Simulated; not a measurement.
# S2Ni2O2, a composed functional: a self-consistent calculation at fixed positions

Program: an electronic-structure code (development build), plane waves with its own PAW datasets. The cell is a known structure type with other elements put in, then strained and with its atoms displaced. It was generated, and needn't be a real material.

## Input

Lengths are in Å, energies in eV and positions fractional. Keys for the starting density, mixing and convergence are left out.

```yaml
crystal:
  lattice:
    - [3.445131, -0.025476, -0.016636]
    - [-0.025476, 3.322777, -0.039652]
    - [-0.03042, -0.072507, 6.213061]
  atoms:
    - { symbol: S, position: [0.246951, 0.246904, 0.167629] }
    - { symbol: S, position: [0.73255, 0.743792, 0.823601] }
    - { symbol: Ni, position: [0.256574, 0.260907, 0.637903], spin: 2.0 }
    - { symbol: Ni, position: [0.753009, 0.732302, 0.368721], spin: -2.0 }
    - { symbol: O, position: [0.748971, 0.241107, 0.005856] }
    - { symbol: O, position: [0.243856, 0.73662, 0.004097] }
kpoints:
  mp_grid: { grid: [3, 3, 2], shift: [0, 0, 0] }
magnetization:
  spin_polarized: true
scf:
  occupations: { method: gaussian, width: 0.0198 }
hamiltonian:
  pseudopotentials: { kind: paw }
  xc: { exchange: pbesol, correlation: pbesol, exx: { coeff: 0.088 } }
basis:
  ecutwfc: 420
```

## Result

The hybrid ran on the mesh above. Its free energy and density were then corrected to a 5×5×3 mesh, by adding the change that a PBEsol run showed between the two meshes.

- Free energy: -14501.0797 eV per cell, -2416.8466 eV per atom (its zero depends on the PAW datasets)
- Valence electrons: 60
- k-points at the start of the run: 10
- Spin: collinear
- Total spin moment of the cell: about -0.2 μB

Electrons near each atom are the smooth valence density's integral over a sphere (radii in Å: S 1.32, Ni 1.38, O 0.95). The spheres may overlap, only waves up to 11 Å⁻¹ are summed, and the values aren't ionic charges. The spin moments are the program's own, from other spheres that don't overlap.

| Atom | Electrons | Spin moment, μB |
|---|---|---|
| S 1 | 5.45 | 0.01 |
| S 2 | 5.33 | 0.01 |
| Ni 3 | 17.20 | 0.04 |
| Ni 4 | 17.18 | 0.01 |
| O 5 | 5.64 | 0.01 |
| O 6 | 5.64 | 0.01 |

Long-wave Fourier components of the smooth valence density, as its integral over the cell times exp(-iG·r), in electrons:

| h k l | d, Å | Re | Im |
|---|---|---|---|
| 0 0 1 | 6.212 | -6.62 | 0.26 |
| 1 0 0 | 3.445 | -0.46 | 0.03 |
| 0 1 0 | 3.322 | -2.76 | -0.04 |
| 0 0 2 | 3.106 | 2.51 | -0.54 |
| 1 0 -1 | 3.025 | -15.9 | 0.37 |
| 1 0 1 | 3.000 | 16.3 | -1.46 |
| 0 1 -1 | 2.959 | -14.4 | -0.77 |
| 0 1 1 | 2.901 | 17.3 | -0.22 |
| 1 -1 0 | 2.410 | 19.6 | -0.81 |
| 1 1 0 | 2.373 | -19.3 | 0.62 |
| 1 0 -2 | 2.318 | 25.6 | 0.27 |
| 0 1 -2 | 2.296 | 25.4 | 1.45 |
| 1 0 2 | 2.295 | -24.9 | 1.46 |
| 1 -1 1 | 2.254 | -22.3 | 1.79 |

This state isn't known to be the ground state.
